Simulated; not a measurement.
# Sm3LaBi2, LDA: a self-consistent calculation at fixed positions

Program: an electronic-structure code (development build), plane waves with its own PAW datasets. The cell is a known structure type with other elements put in, then strained and with its atoms displaced. It was generated, and needn't be a real material.

## Input

Lengths are in Å, energies in eV and positions fractional. Keys for the starting density, mixing and convergence are left out.

```yaml
crystal:
  lattice:
    - [5.301598, 0.022956, -0.03806]
    - [-2.630918, 4.668308, 0.03187]
    - [-0.061069, 0.023791, 8.690631]
  atoms:
    - { symbol: Sm, position: [0.329972, 0.702641, 0.671136] }
    - { symbol: Sm, position: [0.681678, 0.349854, 0.375734] }
    - { symbol: Sm, position: [0.034431, 0.958215, 0.483857] }
    - { symbol: La, position: [0.983966, 0.019052, 0.006748] }
    - { symbol: Bi, position: [0.405944, 0.701752, 0.276421] }
    - { symbol: Bi, position: [0.714283, 0.331255, 0.75603] }
kpoints:
  mp_grid: { grid: [4, 4, 2], shift: [0.0, 0.5, 0.0] }
magnetization:
  spin_polarized: false
scf:
  occupations: { method: cold, width: 0.1452 }
  lower_state_search: "off"
hamiltonian:
  pseudopotentials: { kind: paw }
  xc: lda
basis:
  ecutwfc: 420
```

## Result

- Free energy: -54381.7669 eV per cell, -9063.6278 eV per atom (its zero depends on the PAW datasets)
- Energy extrapolated to zero smearing: -54381.6613 eV per cell
- Valence electrons: 89
- k-points at the start of the run: 16
- Spin: not polarised

Electrons near each atom are the smooth valence density's integral over a sphere (radii in Å: Sm 1.40, La 1.40, Bi 1.40). The spheres may overlap, only waves up to 11 Å⁻¹ are summed, and the values aren't ionic charges.

| Atom | Electrons |
|---|---|
| Sm 1 | 13.81 |
| Sm 2 | 13.85 |
| Sm 3 | 13.86 |
| La 4 | 8.08 |
| Bi 5 | 12.97 |
| Bi 6 | 12.99 |

Long-wave Fourier components of the smooth valence density, as its integral over the cell times exp(-iG·r), in electrons:

| h k l | d, Å | Re | Im |
|---|---|---|---|
| 0 0 1 | 8.690 | -24.2 | 0.87 |
| 0 1 0 | 4.680 | -1.09 | 5.04 |
| 1 0 0 | 4.630 | -4.17 | 3.21 |
| 1 -1 0 | 4.596 | -8.58 | -2.69 |
| 0 0 2 | 4.345 | -9.50 | 8.06 |
| 0 1 1 | 4.130 | 5.42 | -5.96 |
| 0 1 -1 | 4.111 | -1.76 | -2.68 |
| 1 0 -1 | 4.103 | 2.81 | -1.65 |
| 1 -1 -1 | 4.088 | 1.22 | 16.8 |
| 1 0 1 | 4.070 | 1.85 | 5.24 |
| 1 -1 1 | 4.037 | 6.36 | -1.39 |
| 0 1 2 | 3.193 | 33.1 | -6.16 |
| 1 0 -2 | 3.184 | 37.6 | 0.34 |
| 1 -1 -2 | 3.181 | 11.8 | -9.87 |

This state isn't known to be the ground state.
